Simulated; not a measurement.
# O7SrNb2Li2, a composed functional: a self-consistent calculation at fixed positions

Program: an electronic-structure code (development build), plane waves with its own PAW datasets. The cell is a slab in vacuum. It was generated, and needn't be a real material.

## Input

Lengths are in Å, energies in eV and positions fractional. Keys for the starting density, mixing and convergence are left out.

```yaml
crystal:
  lattice:
    - [9.865716, 0.0, 0.0]
    - [-0.894138, 3.819765, 0.0]
    - [0.0, 0.0, 20.58510974]
  atoms:
    - { symbol: O, position: [0.481815, 0.760869, 0.53056725] }
    - { symbol: O, position: [0.574518, 0.297835, 0.41291983] }
    - { symbol: Sr, position: [0.031881, 0.054878, 0.47117821] }
    - { symbol: O, position: [0.093615, 0.578922, 0.56809298] }
    - { symbol: Nb, position: [0.291461, 0.655287, 0.54834222] }
    - { symbol: Nb, position: [0.850222, 0.489986, 0.58708017] }
    - { symbol: Li, position: [0.502319, 0.746939, 0.42387728] }
    - { symbol: Li, position: [0.551651, 0.315877, 0.52175475] }
    - { symbol: O, position: [0.891326, 0.967697, 0.5840457] }
    - { symbol: O, position: [0.241225, 0.637826, 0.45574313] }
    - { symbol: O, position: [0.289283, 0.192385, 0.55344486] }
    - { symbol: O, position: [0.827023, 0.424385, 0.49408701] }
kpoints:
  mp_grid: { grid: [2, 5, 1], shift: [0.5, 0.5, 0.0] }
magnetization:
  spin_polarized: false
scf:
  occupations: { method: fermi_dirac }
  lower_state_search: "off"
hamiltonian:
  pseudopotentials: { kind: paw }
  xc: { exchange: r2scan, correlation: pbe }
efield:
  axis: 3
  dipole_correction: true
  amplitude: -0.277
basis:
  ecutwfc: 500
```

## Result

- Free energy: -17074.5355 eV per cell, -1422.8780 eV per atom (its zero depends on the PAW datasets)
- Energy extrapolated to zero smearing: -17074.4017 eV per cell
- Valence electrons: 84
- k-points at the start of the run: 5
- Spin: not polarised

Electrons near each atom are the smooth valence density's integral over a sphere (radii in Å: O 0.95, Sr 1.40, Nb 1.40, Li 1.40). The spheres may overlap, only waves up to 11 Å⁻¹ are summed, and the values aren't ionic charges.

| Atom | Electrons |
|---|---|
| O 1 | 5.76 |
| O 2 | 5.40 |
| Sr 3 | 7.92 |
| O 4 | 5.69 |
| Nb 5 | 12.25 |
| Nb 6 | 11.56 |
| Li 7 | 2.73 |
| Li 8 | 2.78 |
| O 9 | 5.79 |
| O 10 | 5.63 |
| O 11 | 5.85 |
| O 12 | 5.59 |

Long-wave Fourier components of the smooth valence density, as its integral over the cell times exp(-iG·r), in electrons:

| h k l | d, Å | Re | Im |
|---|---|---|---|
| 0 0 1 | 20.585 | -77.2 | 11.4 |
| 0 0 2 | 10.293 | 58.9 | -19.5 |
| 1 0 0 | 9.606 | 7.01 | -6.79 |
| 1 0 1 | 8.705 | -6.53 | 15.1 |
| 1 0 -1 | 8.705 | -5.73 | 0.14 |
| 1 0 2 | 7.023 | 3.67 | -21.3 |
| 1 0 -2 | 7.023 | 3.99 | 2.34 |
| 0 0 3 | 6.862 | -34.7 | 22.7 |
| 1 0 3 | 5.583 | 1.04 | 21.8 |
| 1 0 -3 | 5.583 | -2.90 | -0.36 |
| 0 0 4 | 5.146 | 10.9 | -20.8 |
| 2 0 0 | 4.803 | -2.41 | 12.8 |
| 2 0 1 | 4.677 | -7.86 | -16.4 |
| 2 0 -1 | 4.677 | 12.5 | -6.77 |

This state isn't known to be the ground state.
